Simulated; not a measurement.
# GdO2, a composed functional: a self-consistent calculation at fixed positions

Program: an electronic-structure code (development build), plane waves with its own PAW datasets. The cell is a known structure type with other elements put in, then strained and with its atoms displaced. It was generated, and needn't be a real material.

## Input

Lengths are in Å, energies in eV and positions fractional. Keys for the starting density, mixing and convergence are left out.

```yaml
crystal:
  lattice:
    - [0.002241, 2.899147, 2.570856]
    - [2.642015, 0.03264, 2.540456]
    - [2.690283, 2.917015, -0.015627]
  atoms:
    - { symbol: Gd, position: [0.935646, 0.104837, 0.994748] }
    - { symbol: O, position: [0.2905, 0.229351, 0.271433] }
    - { symbol: O, position: [0.751516, 0.78348, 0.723176] }
kpoints:
  mp_grid: { grid: [6, 6, 6], shift: [0.0, 0.0, 0.5] }
magnetization:
  spin_polarized: false
scf:
  occupations: { method: fermi_dirac }
  lower_state_search: "off"
hamiltonian:
  pseudopotentials: { kind: paw }
  xc:
    exchange: { pbe: { weight: 1.0, kappa: 1.213, mu: 0.1927 } }
    correlation: pbesol
basis:
  ecutwfc: 420
```

## Result

- Free energy: -10449.7504 eV per cell, -3483.2501 eV per atom (its zero depends on the PAW datasets)
- Energy extrapolated to zero smearing: -10449.4440 eV per cell
- Valence electrons: 30
- k-points at the start of the run: 108
- Spin: not polarised

Electrons near each atom are the smooth valence density's integral over a sphere (radii in Å: Gd 1.40, O 0.95). The spheres may overlap, only waves up to 11 Å⁻¹ are summed, and the values aren't ionic charges.

| Atom | Electrons |
|---|---|
| Gd 1 | 16.13 |
| O 2 | 5.64 |
| O 3 | 5.63 |

Long-wave Fourier components of the smooth valence density, as its integral over the cell times exp(-iG·r), in electrons:

| h k l | d, Å | Re | Im |
|---|---|---|---|
| 0 0 1 | 3.145 | 9.51 | 0.34 |
| 1 0 0 | 3.121 | 8.83 | 4.40 |
| 1 1 1 | 3.117 | 11.5 | -2.54 |
| 0 1 0 | 3.071 | 10.0 | -6.59 |
| 1 0 1 | 2.891 | 0.75 | 5.30 |
| 0 1 1 | 2.664 | -0.66 | -5.34 |
| 1 1 0 | 2.563 | 0.85 | -0.90 |
| 1 1 2 | 1.977 | 11.9 | -1.99 |
| 1 -1 0 | 1.942 | 8.50 | 4.89 |
| 2 1 1 | 1.923 | 11.3 | -0.48 |
| 0 1 -1 | 1.913 | 10.0 | -4.15 |
| 1 0 -1 | 1.864 | 10.7 | 1.27 |
| 1 2 1 | 1.831 | 8.72 | -5.33 |
| 1 0 2 | 1.718 | 6.32 | 2.04 |

This state isn't known to be the ground state.
